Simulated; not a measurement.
# NiSnF6, PBE: a self-consistent calculation at fixed positions

Program: an electronic-structure code (development build), plane waves with its own PAW datasets. The cell is strained, with displaced atoms. It was generated, and needn't be a real material.

## Input

Lengths are in Å, energies in eV and positions fractional. Keys for the starting density, mixing and convergence are left out.

```yaml
crystal:
  lattice:
    - [2.44574, 4.155447, 0.063563]
    - [-2.655788, 4.276719, -0.078764]
    - [-2.459036, 1.458179, 4.49833]
  atoms:
    - { symbol: Ni, position: [0.482423, 0.012651, 0.499744] }
    - { symbol: Sn, position: [0.002969, 0.999729, 0.001121] }
    - { symbol: F, position: [0.412158, 0.569788, 0.250397] }
    - { symbol: F, position: [0.010486, 0.159913, 0.26133] }
    - { symbol: F, position: [0.808681, 0.756498, 0.267655] }
    - { symbol: F, position: [0.577132, 0.437091, 0.753339] }
    - { symbol: F, position: [0.993775, 0.816998, 0.743385] }
    - { symbol: F, position: [0.191712, 0.222705, 0.761004] }
kpoints:
  mp_grid: { grid: [4, 5, 4], shift: [0.0, 0.0, 0.0] }
magnetization:
  spin_polarized: true
scf:
  occupations: { method: tetrahedron }
hamiltonian:
  pseudopotentials: { kind: paw }
  xc: pbe
basis:
  ecutwfc: 420
```

## Result

- Free energy: -16712.1557 eV per cell, -2089.0195 eV per atom (its zero depends on the PAW datasets)
- Valence electrons: 74
- k-points at the start of the run: 42
- Spin: collinear
- Total spin moment of the cell: about 2.0 μB

Electrons near each atom are the smooth valence density's integral over a sphere (radii in Å: Ni 1.38, Sn 1.40, F 0.96). The spheres may overlap, only waves up to 11 Å⁻¹ are summed, and the values aren't ionic charges. The spin moments are the program's own, from other spheres that don't overlap.

| Atom | Electrons | Spin moment, μB |
|---|---|---|
| Ni 1 | 16.58 | 1.69 |
| Sn 2 | 13.36 | 0.00 |
| F 3 | 6.72 | 0.04 |
| F 4 | 6.74 | 0.04 |
| F 5 | 6.72 | 0.04 |
| F 6 | 6.70 | 0.04 |
| F 7 | 6.70 | 0.04 |
| F 8 | 6.79 | 0.04 |

Long-wave Fourier components of the smooth valence density, as the integral over the cell of the density times exp(-iG·r), in electrons:

| h k l | d, Å | Re | Im |
|---|---|---|---|
| 0 0 1 | 4.567 | -5.84 | -0.07 |
| 0 1 1 | 4.176 | 0.99 | -0.01 |
| 1 0 0 | 4.128 | 1.08 | -2.34 |
| 1 1 0 | 4.028 | 1.51 | -0.85 |
| 0 1 0 | 3.821 | 19.8 | -0.38 |
| 1 1 1 | 3.586 | 19.3 | -0.37 |
| 1 0 -1 | 3.549 | 17.8 | 0.72 |
| 1 0 1 | 2.733 | 23.3 | 0.28 |
| 1 1 -1 | 2.659 | 23.4 | 0.25 |
| 0 1 2 | 2.653 | 23.9 | -1.45 |
| 1 -1 -1 | 2.546 | 4.87 | 2.35 |
| 1 2 1 | 2.511 | 6.55 | -1.98 |
| 2 1 0 | 2.410 | 7.29 | 0.81 |
| 0 1 -1 | 2.387 | -10.5 | 0.30 |

This state isn't known to be the ground state.
